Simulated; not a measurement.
# I2As2Se4, PBE: a self-consistent calculation at fixed positions

Program: an electronic-structure code (development build), plane waves with its own PAW datasets. The cell is a known structure type with other elements put in, then strained and with its atoms displaced. It was generated, and needn't be a real material.

## Input

Lengths are in Å, energies in eV and positions fractional. Keys for the starting density, mixing and convergence are left out.

```yaml
crystal:
  lattice:
    - [6.257512, -0.014908, 0.062348]
    - [-0.18141, 6.231944, -0.041848]
    - [-0.028032, -0.338065, 6.272909]
  atoms:
    - { symbol: I, position: [0.279993, 0.726016, 0.063697] }
    - { symbol: I, position: [0.715011, 0.265509, 0.937926] }
    - { symbol: As, position: [0.187765, 0.251608, 0.448922] }
    - { symbol: As, position: [0.809448, 0.750812, 0.537751] }
    - { symbol: Se, position: [0.232261, 0.736049, 0.495894] }
    - { symbol: Se, position: [0.754675, 0.277108, 0.492955] }
    - { symbol: Se, position: [0.26243, 0.281291, 0.041044] }
    - { symbol: Se, position: [0.744568, 0.729873, 0.970909] }
kpoints:
  mp_grid: { grid: [3, 3, 3], shift: [0.5, 0.5, 0.0] }
magnetization:
  spin_polarized: false
scf:
  occupations: { method: fermi_dirac }
  lower_state_search: "off"
hamiltonian:
  pseudopotentials: { kind: paw }
  xc: pbe
basis:
  ecutwfc: 420
```

## Result

- Free energy: -46610.7880 eV per cell, -5826.3485 eV per atom (its zero depends on the PAW datasets)
- Energy extrapolated to zero smearing: -46610.6705 eV per cell
- Valence electrons: 128
- k-points at the start of the run: 14
- Spin: not polarised

Electrons near each atom are the smooth valence density's integral over a sphere (radii in Å: I 1.40, As 1.40, Se 1.40). The spheres may overlap, only waves up to 11 Å⁻¹ are summed, and the values aren't ionic charges.

| Atom | Electrons |
|---|---|
| I 1 | 14.97 |
| I 2 | 14.94 |
| As 3 | 13.58 |
| As 4 | 13.55 |
| Se 5 | 14.75 |
| Se 6 | 14.72 |
| Se 7 | 14.78 |
| Se 8 | 14.70 |

Long-wave Fourier components of the smooth valence density, as its integral over the cell times exp(-iG·r), in electrons:

| h k l | d, Å | Re | Im |
|---|---|---|---|
| 0 0 1 | 6.271 | 0.83 | -3.28 |
| 1 0 0 | 6.255 | 4.45 | 0.15 |
| 0 1 0 | 6.220 | -12.0 | 0.20 |
| 0 1 -1 | 4.555 | -0.96 | -1.01 |
| 1 -1 0 | 4.481 | -2.29 | -1.19 |
| 1 0 1 | 4.437 | -38.2 | -0.58 |
| 1 0 -1 | 4.420 | 4.60 | 0.26 |
| 1 1 0 | 4.343 | 3.51 | 2.49 |
| 0 1 1 | 4.289 | -6.26 | 0.62 |
| 1 -1 1 | 3.728 | 13.1 | 1.50 |
| 1 1 -1 | 3.638 | -3.63 | 1.43 |
| 1 -1 -1 | 3.569 | 1.74 | 2.98 |
| 1 1 1 | 3.506 | -7.24 | 2.69 |
| 0 0 2 | 3.135 | 74.2 | 1.35 |

This state isn't known to be the ground state.
